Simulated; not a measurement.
# Ta4Ge4Ir4, PBE: a self-consistent calculation at fixed positions

Program: an electronic-structure code (development build), plane waves with its own PAW datasets. The cell is a known structure type with other elements put in, then strained and with its atoms displaced. It was generated, and needn't be a real material.

## Input

Lengths are in Å, energies in eV and positions fractional. Keys for the starting density, mixing and convergence are left out.

```yaml
crystal:
  lattice:
    - [6.53136, -0.005854, -0.019026]
    - [-0.003677, 4.051466, -0.014403]
    - [-0.021466, -0.025869, 7.326645]
  atoms:
    - { symbol: Ta, position: [0.996373, 0.241733, 0.692768] }
    - { symbol: Ta, position: [0.506594, 0.74459, 0.179776] }
    - { symbol: Ta, position: [0.500379, 0.235645, 0.795843] }
    - { symbol: Ta, position: [0.010517, 0.755761, 0.301364] }
    - { symbol: Ge, position: [0.223545, 0.244048, 0.111166] }
    - { symbol: Ge, position: [0.287529, 0.73719, 0.617729] }
    - { symbol: Ge, position: [0.715252, 0.262843, 0.378459] }
    - { symbol: Ge, position: [0.773811, 0.766065, 0.878198] }
    - { symbol: Ir, position: [0.346151, 0.246202, 0.427392] }
    - { symbol: Ir, position: [0.157143, 0.723126, 0.934045] }
    - { symbol: Ir, position: [0.840884, 0.258681, 0.056252] }
    - { symbol: Ir, position: [0.659019, 0.743543, 0.563998] }
kpoints:
  mp_grid: { grid: [3, 5, 3], shift: [0.0, 0.5, 0.5] }
magnetization:
  spin_polarized: false
scf:
  occupations: { method: fermi_dirac }
  lower_state_search: "off"
hamiltonian:
  pseudopotentials: { kind: paw }
  xc: pbe
basis:
  ecutwfc: 420
```

## Result

- Free energy: -104654.1415 eV per cell, -8721.1785 eV per atom (its zero depends on the PAW datasets)
- Energy extrapolated to zero smearing: -104654.0252 eV per cell
- Valence electrons: 176
- k-points at the start of the run: 23
- Spin: not polarised

Electrons near each atom are the smooth valence density's integral over a sphere (radii in Å: Ta 1.40, Ge 1.40, Ir 1.40). The spheres may overlap, only waves up to 11 Å⁻¹ are summed, and the values aren't ionic charges.

| Atom | Electrons |
|---|---|
| Ta 1 | 10.98 |
| Ta 2 | 11.00 |
| Ta 3 | 11.07 |
| Ta 4 | 10.95 |
| Ge 5 | 13.66 |
| Ge 6 | 13.62 |
| Ge 7 | 13.62 |
| Ge 8 | 13.71 |
| Ir 9 | 16.26 |
| Ir 10 | 16.29 |
| Ir 11 | 16.27 |
| Ir 12 | 16.29 |

Long-wave Fourier components of the smooth valence density, as the integral over the cell of the density times exp(-iG·r), in electrons:

| h k l | d, Å | Re | Im |
|---|---|---|---|
| 0 0 1 | 7.326 | 1.37 | 1.01 |
| 1 0 0 | 6.531 | -2.02 | 0.47 |
| 1 0 -1 | 4.889 | 22.2 | -0.39 |
| 1 0 1 | 4.861 | 19.6 | 0.07 |
| 0 1 0 | 4.051 | -2.01 | -0.18 |
| 0 0 2 | 3.663 | 11.8 | -0.23 |
| 0 1 -1 | 3.556 | 17.5 | -0.59 |
| 0 1 1 | 3.535 | -17.5 | 0.71 |
| 1 -1 0 | 3.446 | -0.55 | 1.14 |
| 1 1 0 | 3.440 | -0.34 | 1.06 |
| 2 0 0 | 3.266 | -26.0 | -1.09 |
| 1 0 -2 | 3.203 | 13.1 | -1.24 |
| 1 0 2 | 3.187 | -12.8 | 1.07 |
| 1 1 -1 | 3.125 | 2.25 | 1.52 |

This state isn't known to be the ground state.
